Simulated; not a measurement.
# Rb2Au2Se2, r2SCAN: a self-consistent calculation at fixed positions

Program: an electronic-structure code (development build), plane waves with its own PAW datasets. The cell is a known structure type with other elements put in, at an estimated volume. It was generated, and needn't be a real material.

## Input

Lengths are in Å, energies in eV and positions fractional. Keys for the starting density, mixing and convergence are left out.

```yaml
crystal:
  lattice:
    - [3.338468, 4.157198, 0.0]
    - [3.338468, -4.157198, 0.0]
    - [0.0, 0.0, -6.905715]
  atoms:
    - { symbol: Rb, position: [0.373, 0.627, 0.75] }
    - { symbol: Rb, position: [0.627, 0.373, 0.25] }
    - { symbol: Au, position: [0.0, 0.0, 0.0] }
    - { symbol: Au, position: [0.0, 0.0, 0.5] }
    - { symbol: Se, position: [0.792, 0.208, 0.75] }
    - { symbol: Se, position: [0.208, 0.792, 0.25] }
kpoints:
  mp_grid: { grid: [4, 4, 3], shift: [0.0, 0.0, 0.0] }
magnetization:
  spin_polarized: false
scf:
  occupations: { method: fermi_dirac, width: 0.011 }
  lower_state_search: "off"
hamiltonian:
  pseudopotentials: { kind: paw }
  xc: r2scan
basis:
  ecutwfc: 500
```

## Result

- Free energy: -43844.3960 eV per cell, -7307.3993 eV per atom (its zero depends on the PAW datasets)
- Energy extrapolated to zero smearing: -43844.3960 eV per cell
- Valence electrons: 88
- k-points at the start of the run: 14
- Spin: not polarised

Electrons near each atom are the smooth valence density's integral over a sphere (radii in Å: Rb 1.40, Au 1.40, Se 1.40). The spheres may overlap, only waves up to 11 Å⁻¹ are summed, and the values aren't ionic charges.

| Atom | Electrons |
|---|---|
| Rb 1 | 7.46 |
| Rb 2 | 7.46 |
| Au 3 | 17.90 |
| Au 4 | 17.90 |
| Se 5 | 15.18 |
| Se 6 | 15.18 |

Long-wave Fourier components of the smooth valence density, as its integral over the cell times exp(-iG·r), in electrons:

| h k l | d, Å | Re | Im |
|---|---|---|---|
| 0 1 0 | 5.206 | 30.2 | 0.00 |
| 1 0 0 | 5.206 | 30.2 | 0.00 |
| 1 -1 0 | 4.157 | 6.43 | 0.00 |
| 0 1 1 | 4.157 | 16.8 | 0.00 |
| 0 1 -1 | 4.157 | -16.8 | 0.00 |
| 1 0 1 | 4.157 | -16.8 | 0.00 |
| 1 0 -1 | 4.157 | 16.8 | 0.00 |
| 1 -1 1 | 3.562 | -22.1 | 0.00 |
| 1 -1 -1 | 3.562 | 22.1 | 0.00 |
| 0 0 2 | 3.453 | -7.47 | 0.00 |
| 1 1 0 | 3.338 | 57.9 | 0.00 |
| 0 1 2 | 2.877 | 22.7 | 0.00 |
| 0 1 -2 | 2.877 | 22.7 | 0.00 |
| 1 0 2 | 2.877 | 22.7 | 0.00 |

This state isn't known to be the ground state.
